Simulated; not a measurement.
# Dy2Ru2As2O2Au3Cd, r2SCAN: a self-consistent calculation at fixed positions

Program: an electronic-structure code (development build), plane waves with its own PAW datasets. The cell is a stack of two films. It was generated, and needn't be a real material.

## Input

Lengths are in Å, energies in eV and positions fractional. Keys for the starting density, mixing and convergence are left out.

```yaml
crystal:
  lattice:
    - [4.11591, 0.001379, -0.007942]
    - [-0.001381, -4.119924, 0.00135]
    - [-0.02458, -0.004171, 12.695599]
  atoms:
    - { symbol: Dy, position: [0.625787, 0.452337, 0.445048] }
    - { symbol: Dy, position: [0.125205, 0.979849, 0.282568] }
    - { symbol: Ru, position: [0.614104, 0.98319, 0.050545] }
    - { symbol: Ru, position: [0.119369, 0.487199, 0.051257] }
    - { symbol: As, position: [0.616049, 0.462711, 0.152755] }
    - { symbol: As, position: [0.118207, 0.962606, 0.567907] }
    - { symbol: O, position: [0.625146, 0.97629, 0.357447] }
    - { symbol: O, position: [0.117095, 0.47359, 0.370639] }
    - { symbol: Au, position: [0.289515, 0.094132, 0.718156] }
    - { symbol: Au, position: [0.803351, 0.609165, 0.717477] }
    - { symbol: Cd, position: [0.797413, 0.085176, 0.890462] }
    - { symbol: Au, position: [0.311471, 0.601578, 0.887379] }
kpoints:
  mp_grid: { grid: [5, 5, 2], shift: [0.5, 0.5, 0.0] }
magnetization:
  spin_polarized: false
scf:
  occupations: { method: fermi_dirac }
  lower_state_search: standard
hamiltonian:
  pseudopotentials: { kind: paw }
  xc: r2scan
basis:
  ecutwfc: 500
```

## Result

- Free energy: -91636.9003 eV per cell, -7636.4084 eV per atom (its zero depends on the PAW datasets)
- Energy extrapolated to zero smearing: -91636.5532 eV per cell
- Valence electrons: 191
- k-points at the start of the run: 26
- Spin: not polarised

Electrons near each atom are the smooth valence density's integral over a sphere (radii in Å: Dy 1.40, Ru 1.40, As 1.40, O 0.95, Au 1.40, Cd 1.40). The spheres may overlap, only waves up to 11 Å⁻¹ are summed, and the values aren't ionic charges.

| Atom | Electrons |
|---|---|
| Dy 1 | 17.86 |
| Dy 2 | 17.84 |
| Ru 3 | 15.43 |
| Ru 4 | 15.38 |
| As 5 | 14.51 |
| As 6 | 14.50 |
| O 7 | 5.73 |
| O 8 | 5.72 |
| Au 9 | 18.17 |
| Au 10 | 17.82 |
| Cd 11 | 19.14 |
| Au 12 | 18.12 |

Long-wave Fourier components of the smooth valence density, as its integral over the cell times exp(-iG·r), in electrons:

| h k l | d, Å | Re | Im |
|---|---|---|---|
| 0 0 1 | 12.695 | 16.3 | 10.4 |
| 0 0 2 | 6.348 | -2.02 | 10.7 |
| 0 0 3 | 4.232 | 10.4 | -15.6 |
| 0 1 0 | 4.120 | 3.45 | -0.64 |
| 1 0 0 | 4.116 | 0.32 | 1.24 |
| 1 0 -1 | 3.920 | -9.07 | 0.59 |
| 0 1 1 | 3.920 | -8.99 | 6.12 |
| 0 1 -1 | 3.918 | -0.11 | -5.95 |
| 1 0 1 | 3.911 | -3.99 | 9.96 |
| 1 0 -2 | 3.460 | -5.70 | 11.0 |
| 0 1 2 | 3.457 | -10.9 | -2.49 |
| 0 1 -2 | 3.455 | -14.4 | -3.95 |
| 1 0 2 | 3.447 | -12.1 | 8.02 |
| 0 0 4 | 3.174 | -8.82 | 4.57 |

This state isn't known to be the ground state.
